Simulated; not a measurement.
# F6CdPd, PBEsol: a self-consistent calculation at fixed positions

Program: an electronic-structure code (development build), plane waves with its own PAW datasets. The cell is a slab in vacuum. It was generated, and needn't be a real material.

## Input

Lengths are in Å, energies in eV and positions fractional. Keys for the starting density, mixing and convergence are left out.

```yaml
crystal:
  lattice:
    - [5.068073, 0.0, 0.0]
    - [0.001924, -5.603422, 0.0]
    - [0.0, 0.0, 20.62570054]
  atoms:
    - { symbol: F, position: [0.460785, 0.396627, 0.56040725] }
    - { symbol: F, position: [0.525448, 0.709812, 0.43705431] }
    - { symbol: F, position: [0.0109, 0.536055, 0.49842426] }
    - { symbol: F, position: [0.318268, 0.915439, 0.56294569] }
    - { symbol: F, position: [0.837032, 0.026686, 0.50658136] }
    - { symbol: F, position: [0.324614, 0.18269, 0.44915902] }
    - { symbol: Cd, position: [0.671287, 0.389469, 0.47845134] }
    - { symbol: Pd, position: [0.12527, 0.86726, 0.4620591] }
kpoints:
  mp_grid: { grid: [4, 3, 1], shift: [0.0, 0.0, 0.0] }
magnetization:
  spin_polarized: false
scf:
  occupations: { method: fermi_dirac }
hamiltonian:
  pseudopotentials: { kind: paw }
  xc: pbesol
basis:
  ecutwfc: 420
```

## Result

- Free energy: -19884.0381 eV per cell, -2485.5048 eV per atom (its zero depends on the PAW datasets)
- Energy extrapolated to zero smearing: -19883.8808 eV per cell
- Valence electrons: 80
- k-points at the start of the run: 7
- Spin: not polarised

Electrons near each atom are the smooth valence density's integral over a sphere (radii in Å: F 0.96, Cd 1.40, Pd 1.40). The spheres may overlap, only waves up to 11 Å⁻¹ are summed, and the values aren't ionic charges.

| Atom | Electrons |
|---|---|
| F 1 | 6.53 |
| F 2 | 6.61 |
| F 3 | 6.66 |
| F 4 | 6.39 |
| F 5 | 6.61 |
| F 6 | 6.62 |
| Cd 7 | 18.97 |
| Pd 8 | 16.97 |

Long-wave Fourier components of the smooth valence density, as its integral over the cell times exp(-iG·r), in electrons:

| h k l | d, Å | Re | Im |
|---|---|---|---|
| 0 0 1 | 20.626 | -76.7 | -6.08 |
| 0 0 2 | 10.313 | 67.5 | 11.7 |
| 0 0 3 | 6.875 | -53.9 | -16.4 |
| 0 1 0 | 5.603 | -1.47 | 0.39 |
| 0 1 1 | 5.407 | 3.72 | -0.28 |
| 0 1 -1 | 5.407 | -0.30 | 0.29 |
| 0 0 4 | 5.156 | 38.1 | 20.0 |
| 1 0 0 | 5.068 | -6.10 | -2.88 |
| 0 1 2 | 4.924 | -5.96 | -0.58 |
| 0 1 -2 | 4.924 | 1.22 | -1.60 |
| 1 0 1 | 4.922 | 5.68 | 0.72 |
| 1 0 -1 | 4.922 | 4.32 | 3.12 |
| 1 0 2 | 4.548 | -3.10 | 2.99 |
| 1 0 -2 | 4.548 | -0.75 | -1.46 |

This state isn't known to be the ground state.
